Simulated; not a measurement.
# NaAs4O6K, a composed functional: a self-consistent calculation at fixed positions

Program: an electronic-structure code (development build), plane waves with its own PAW datasets. The cell is a known structure type with other elements put in, then strained and with its atoms displaced. It was generated, and needn't be a real material.

## Input

Lengths are in Å, energies in eV and positions fractional. Keys for the starting density, mixing and convergence are left out.

```yaml
crystal:
  lattice:
    - [2.560676, 4.39161, 0.016034]
    - [-2.509327, 4.361964, 0.040943]
    - [-0.043281, 0.057158, 8.818746]
  atoms:
    - { symbol: Na, position: [0.03422, 0.005027, 0.006697] }
    - { symbol: As, position: [0.312078, 0.380858, 0.21359] }
    - { symbol: As, position: [0.661963, 0.659193, 0.230373] }
    - { symbol: As, position: [0.391204, 0.315429, 0.767664] }
    - { symbol: As, position: [0.623894, 0.666832, 0.785207] }
    - { symbol: O, position: [0.460518, 0.538536, 0.304802] }
    - { symbol: O, position: [0.504179, 0.023928, 0.339128] }
    - { symbol: O, position: [0.000604, 0.513296, 0.341902] }
    - { symbol: O, position: [0.032416, 0.506911, 0.672599] }
    - { symbol: O, position: [0.472499, 0.012592, 0.683196] }
    - { symbol: O, position: [0.475929, 0.517995, 0.6673] }
    - { symbol: K, position: [0.000273, 0.997747, 0.504093] }
kpoints:
  mp_grid: { grid: [4, 4, 2], shift: [0.5, 0.5, 0.5] }
magnetization:
  spin_polarized: false
scf:
  occupations: { method: fermi_dirac }
  lower_state_search: "off"
hamiltonian:
  pseudopotentials: { kind: paw }
  xc: { exchange: rpw86, correlation: none }
basis:
  ecutwfc: 420
```

## Result

- Free energy: -25780.9637 eV per cell, -2148.4136 eV per atom (its zero depends on the PAW datasets)
- Energy extrapolated to zero smearing: -25780.9272 eV per cell
- Valence electrons: 114
- k-points at the start of the run: 16
- Spin: not polarised

Electrons near each atom are the smooth valence density's integral over a sphere (radii in Å: Na 1.40, As 1.40, O 0.95, K 1.40). The spheres may overlap, only waves up to 11 Å⁻¹ are summed, and the values aren't ionic charges.

| Atom | Electrons |
|---|---|
| Na 1 | 8.32 |
| As 2 | 15.83 |
| As 3 | 15.90 |
| As 4 | 17.04 |
| As 5 | 15.30 |
| O 6 | 6.27 |
| O 7 | 5.73 |
| O 8 | 5.83 |
| O 9 | 5.73 |
| O 10 | 6.09 |
| O 11 | 6.17 |
| K 12 | 7.84 |

Long-wave Fourier components of the smooth valence density, as its integral over the cell times exp(-iG·r), in electrons:

| h k l | d, Å | Re | Im |
|---|---|---|---|
| 0 0 1 | 8.818 | -6.28 | 0.15 |
| 1 0 0 | 4.410 | -25.0 | -5.65 |
| 0 0 2 | 4.409 | -47.8 | -1.31 |
| 1 1 0 | 4.376 | -12.3 | 1.05 |
| 0 1 0 | 4.364 | -22.3 | 2.48 |
| 1 0 -1 | 3.947 | 0.01 | 6.33 |
| 1 1 1 | 3.941 | 4.28 | -1.15 |
| 1 0 1 | 3.941 | -0.03 | -6.67 |
| 0 1 1 | 3.935 | 4.33 | 3.90 |
| 1 1 -1 | 3.900 | 3.71 | -5.11 |
| 0 1 -1 | 3.888 | -2.14 | -4.58 |
| 1 1 2 | 3.127 | 31.1 | -4.78 |
| 0 1 2 | 3.125 | 34.9 | 0.27 |
| 1 0 -2 | 3.121 | 45.9 | 2.63 |

This state isn't known to be the ground state.
